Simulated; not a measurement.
# CrS2K, r2SCAN +U with spin-orbit coupling: a self-consistent calculation at fixed positions

Program: an electronic-structure code (development build), plane waves with its own PAW datasets. The cell is a known structure type with other elements put in, at an estimated volume. It was generated, and needn't be a real material.

## Input

Lengths are in Å, energies in eV and positions fractional. Keys for the starting density, mixing and convergence are left out.

```yaml
crystal:
  lattice:
    - [1.94592, 3.370428, 0.0]
    - [-1.94592, 3.370428, 0.0]
    - [0.0, 0.0, 6.779189]
  atoms:
    - { symbol: Cr, position: [0.0, 0.0, 0.0], spin: 3, spin_axis: [0.0, 0.0, 1.0] }
    - { symbol: S, position: [0.3333, 0.3334, 0.2247] }
    - { symbol: S, position: [0.6667, 0.6666, 0.7753] }
    - { symbol: K, position: [0.0, 0.0, 0.5] }
kpoints:
  mp_grid: { grid: [5, 5, 3], shift: [0.0, 0.0, 0.0] }
magnetization:
  noncollinear: true
  spin_orbit: true
scf:
  occupations: { method: gaussian, width: 0.0253 }
hamiltonian:
  pseudopotentials: { kind: paw_fr }
  xc: r2scan
  hubbard:
    projectors: all-electron-ortho-atomic
    sites: [{ species: Cr, l: d, u_eff: 5.48 }]
basis:
  ecutwfc: 500
```

## Result

- Free energy: -6736.0194 eV per cell, -1684.0049 eV per atom (its zero depends on the PAW datasets)
- Energy extrapolated to zero smearing: -6736.0194 eV per cell
- Valence electrons: 35
- k-points at the start of the run: 24
- Spin: spinor wavefunctions
- Total spin moment of the cell: about (0.0, 0.0, 3.0) μB

Electrons near each atom are the smooth valence density's integral over a sphere (radii in Å: Cr 1.40, S 1.32, K 1.40). The spheres may overlap, only waves up to 11 Å⁻¹ are summed, and the values aren't ionic charges. The spin moments are the program's own, under a smooth weight round each atom that overlaps its neighbours', so an atom can show some of a neighbour's spin and they needn't add up to the total.

| Atom | Electrons | Spin moment (x, y, z), μB |
|---|---|---|
| Cr 1 | 12.70 | 0.00, 0.00, 3.46 |
| S 2 | 5.26 | 0.00, 0.00, -0.35 |
| S 3 | 5.26 | 0.00, 0.00, -0.35 |
| K 4 | 7.97 | 0.00, 0.00, -0.03 |

Eigenvalues of the Hubbard occupation matrices (spin and orbital together):

- Cr 1 3d: 0.02 0.02 0.02 0.09 0.09 0.65 0.65 0.99 0.99 0.99

Long-wave Fourier components of the smooth valence density, as the integral over the cell of the density times exp(-iG·r), in electrons:

| h k l | d, Å | Re | Im |
|---|---|---|---|
| 0 0 1 | 6.779 | 6.52 | 0.00 |
| 0 0 2 | 3.390 | 9.45 | 0.00 |
| 0 1 0 | 3.370 | 12.3 | 0.00 |
| 1 1 0 | 3.370 | 12.4 | 0.00 |
| 1 0 0 | 3.370 | 12.4 | 0.00 |
| 0 1 1 | 3.018 | -0.77 | 0.00 |
| 0 1 -1 | 3.018 | 8.38 | 0.00 |
| 1 0 1 | 3.018 | -0.77 | 0.00 |
| 1 0 -1 | 3.018 | 8.38 | 0.00 |
| 1 1 1 | 3.018 | 8.38 | 0.00 |
| 1 1 -1 | 3.018 | -0.77 | 0.00 |
| 0 1 2 | 2.390 | 12.5 | 0.00 |
| 0 1 -2 | 2.390 | 14.1 | 0.00 |
| 1 1 2 | 2.390 | 14.1 | 0.00 |

This state isn't known to be the ground state.
